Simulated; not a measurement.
# Tl3La, PBE: a self-consistent calculation at fixed positions

Program: an electronic-structure code (development build), plane waves with its own PAW datasets. The cell is a known structure type with other elements put in, at an estimated volume. It was generated, and needn't be a real material.

## Input

Lengths are in Å, energies in eV and positions fractional. Keys for the starting density, mixing and convergence are left out.

```yaml
crystal:
  lattice:
    - [4.752374, 0.0, 0.0]
    - [0.0, 4.752374, 0.0]
    - [0.0, 0.0, 4.752374]
  atoms:
    - { symbol: Tl, position: [0.0, 0.5, 0.5] }
    - { symbol: Tl, position: [0.5, 0.0, 0.5] }
    - { symbol: Tl, position: [0.5, 0.5, 0.0] }
    - { symbol: La, position: [0.0, 0.0, 0.0] }
kpoints:
  mp_grid: { grid: [4, 4, 4], shift: [0.5, 0.5, 0.5] }
magnetization:
  spin_polarized: false
scf:
  occupations: { method: cold, width: 0.0745 }
  lower_state_search: "off"
hamiltonian:
  pseudopotentials: { kind: paw }
  xc: pbe
basis:
  ecutwfc: 420
```

## Result

- Free energy: -40583.5500 eV per cell, -10145.8875 eV per atom (its zero depends on the PAW datasets)
- Energy extrapolated to zero smearing: -40583.5456 eV per cell
- Valence electrons: 50
- k-points at the start of the run: 4
- Spin: not polarised

Electrons near each atom are the smooth valence density's integral over a sphere (radii in Å: Tl 1.40, La 1.40). The spheres may overlap, only waves up to 11 Å⁻¹ are summed, and the values aren't ionic charges.

| Atom | Electrons |
|---|---|
| Tl 1 | 11.35 |
| Tl 2 | 11.35 |
| Tl 3 | 11.35 |
| La 4 | 8.27 |

Long-wave Fourier components of the smooth valence density, as its integral over the cell times exp(-iG·r), in electrons:

| h k l | d, Å | Re | Im |
|---|---|---|---|
| 0 0 1 | 4.752 | -2.81 | 0.00 |
| 0 1 0 | 4.752 | -2.81 | 0.00 |
| 1 0 0 | 4.752 | -2.81 | 0.00 |
| 0 1 1 | 3.360 | -3.05 | 0.00 |
| 0 1 -1 | 3.360 | -3.05 | 0.00 |
| 1 0 1 | 3.360 | -3.05 | 0.00 |
| 1 0 -1 | 3.360 | -3.05 | 0.00 |
| 1 1 0 | 3.360 | -3.05 | 0.00 |
| 1 -1 0 | 3.360 | -3.05 | 0.00 |
| 1 1 1 | 2.744 | 22.0 | 0.00 |
| 1 1 -1 | 2.744 | 22.0 | 0.00 |
| 1 -1 1 | 2.744 | 22.0 | 0.00 |
| 1 -1 -1 | 2.744 | 22.0 | 0.00 |
| 0 0 2 | 2.376 | 17.7 | 0.00 |

This state isn't known to be the ground state.
